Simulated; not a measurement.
# C2SH2, r2SCAN: a self-consistent calculation at fixed positions

Program: an electronic-structure code (development build), plane waves with its own PAW datasets. The system is an isolated atom, molecule or cluster in a periodic box.

## Input

Lengths are in Å, energies in eV and positions fractional. Keys for the starting density, mixing and convergence are left out.

```yaml
crystal:
  lattice:
    - [12.358042, 0.0, 0.0]
    - [0.0, 12.882275, 0.0]
    - [0.0, 0.0, 12.267868]
  atoms:
    - { symbol: C, position: [0.408852494, 0.465536636, 0.405713335], spin: 1.0 }
    - { symbol: C, position: [0.472406853, 0.550285564, 0.445253693], spin: 1.0 }
    - { symbol: S, position: [0.591147506, 0.519592028, 0.533712477] }
    - { symbol: H, position: [0.434445064, 0.391618792, 0.430448495] }
    - { symbol: H, position: [0.579315615, 0.608381208, 0.594286665] }
kpoints:
  mp_grid: { grid: [1, 1, 1], shift: [0.0, 0.0, 0.0] }
magnetization:
  spin_polarized: true
scf:
  occupations: { method: fermi_dirac }
hamiltonian:
  pseudopotentials: { kind: paw }
  xc: r2scan
basis:
  ecutwfc: 500
```

## Result

- Free energy: -1435.0066 eV per cell, -287.0013 eV per atom (its zero depends on the PAW datasets)
- Energy extrapolated to zero smearing: -1435.0066 eV per cell
- Valence electrons: 16
- k-points at the start of the run: 1
- Spin: collinear
- Total spin moment of the cell: about 0.0 μB

Electrons near each atom are the smooth valence density's integral over a sphere (radii in Å: C 1.06, S 1.32, H 0.66). The spheres may overlap, only waves up to 11 Å⁻¹ are summed, and the values aren't ionic charges. The spin moments are the program's own, from other spheres that don't overlap.

| Atom | Electrons | Spin moment, μB |
|---|---|---|
| C 1 | 4.00 | 0.19 |
| C 2 | 3.81 | -0.37 |
| S 3 | 5.49 | -0.01 |
| H 4 | 0.89 | 0.00 |
| H 5 | 0.73 | -0.01 |

Long-wave Fourier components of the smooth valence density, as its integral over the cell times exp(-iG·r), in electrons:

| h k l | d, Å | Re | Im |
|---|---|---|---|
| 0 1 0 | 12.882 | -14.7 | 1.08 |
| 1 0 0 | 12.358 | -13.5 | 0.35 |
| 0 0 1 | 12.268 | -14.1 | -2.21 |
| 1 1 0 | 8.918 | 11.3 | -1.35 |
| 1 -1 0 | 8.918 | 13.5 | 0.66 |
| 0 1 1 | 8.884 | 12.2 | 1.00 |
| 0 1 -1 | 8.884 | 13.6 | -3.12 |
| 1 0 1 | 8.706 | 9.59 | 1.39 |
| 1 0 -1 | 8.706 | 14.2 | -2.56 |
| 1 1 1 | 7.213 | -7.37 | -0.23 |
| 1 1 -1 | 7.213 | -12.7 | 3.31 |
| 1 -1 1 | 7.213 | -10.3 | -2.32 |
| 1 -1 -1 | 7.213 | -13.5 | 1.51 |
| 0 2 0 | 6.441 | 11.4 | -1.80 |

This state isn't known to be the ground state.
